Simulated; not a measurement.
# Rh3Cr3As3, a composed functional: a self-consistent calculation at fixed positions

Program: an electronic-structure code (development build), plane waves with its own PAW datasets. The cell is a crystal's, with a point defect. It was generated, and needn't be a real material.

## Input

Lengths are in Å, energies in eV and positions fractional. Keys for the starting density, mixing and convergence are left out.

```yaml
crystal:
  lattice:
    - [6.30937, 0.021246, 0.05758]
    - [-3.136286, 5.490059, 0.025248]
    - [0.033534, 0.03634, 3.73825]
  atoms:
    - { symbol: Rh, position: [0.268051, 0.991443, 0.999354] }
    - { symbol: Rh, position: [0.722338, 0.739314, 0.021499] }
    - { symbol: Rh, position: [0.00404, 0.26888, 0.007513] }
    - { symbol: Cr, position: [0.590033, 0.995852, 0.508851] }
    - { symbol: As, position: [0.418178, 0.422623, 0.521078] }
    - { symbol: Cr, position: [0.989025, 0.582457, 0.485022] }
    - { symbol: As, position: [0.993336, 0.008201, 0.500572] }
    - { symbol: Cr, position: [0.330284, 0.678934, 0.983307] }
    - { symbol: As, position: [0.675148, 0.332803, 0.012452] }
kpoints:
  mp_grid: { grid: [2, 2, 3], shift: [0, 0, 0] }
magnetization:
  spin_polarized: false
scf:
  occupations: { method: fermi_dirac }
hamiltonian:
  pseudopotentials: { kind: paw }
  xc:
    exchange: pbe
    correlation: pbe
    exx: { coeff: 0.247, omega: 0.265 }
basis:
  ecutwfc: 420
```

## Result

The hybrid ran on the mesh above. Its free energy and density were then corrected to a 4×4×5 mesh, by adding the change that a PBE run showed between the two meshes.

- Free energy: -43911.1962 eV per cell, -4879.0218 eV per atom (its zero depends on the PAW datasets)
- Valence electrons: 138
- k-points at the start of the run: 8
- Spin: not polarised

Electrons near each atom are the smooth valence density's integral over a sphere (radii in Å: Rh 1.40, Cr 1.40, As 1.40). The spheres may overlap, only waves up to 11 Å⁻¹ are summed, and the values aren't ionic charges.

| Atom | Electrons |
|---|---|
| Rh 1 | 16.63 |
| Rh 2 | 16.63 |
| Rh 3 | 16.69 |
| Cr 4 | 13.33 |
| As 5 | 14.05 |
| Cr 6 | 13.25 |
| As 7 | 14.54 |
| Cr 8 | 14.03 |
| As 9 | 14.63 |

Long-wave Fourier components of the smooth valence density, as its integral over the cell times exp(-iG·r), in electrons:

| h k l | d, Å | Re | Im |
|---|---|---|---|
| 0 1 0 | 5.500 | 3.29 | 0.21 |
| 1 0 0 | 5.488 | 2.19 | 1.93 |
| 1 -1 0 | 5.457 | 2.13 | 2.41 |
| 0 0 1 | 3.737 | 15.6 | -0.88 |
| 1 1 0 | 3.179 | 5.72 | -8.35 |
| 1 -2 0 | 3.161 | 4.34 | -3.11 |
| 2 -1 0 | 3.154 | 2.80 | 6.40 |
| 1 0 1 | 3.126 | -0.65 | -3.78 |
| 0 1 1 | 3.119 | -2.40 | 0.93 |
| 1 -1 1 | 3.092 | -9.26 | -0.71 |
| 1 -1 -1 | 3.075 | -5.98 | -0.94 |
| 0 1 -1 | 3.063 | -3.21 | 0.26 |
| 1 0 -1 | 3.053 | -7.70 | 2.05 |
| 0 2 0 | 2.750 | 8.00 | 3.21 |

This state isn't known to be the ground state.
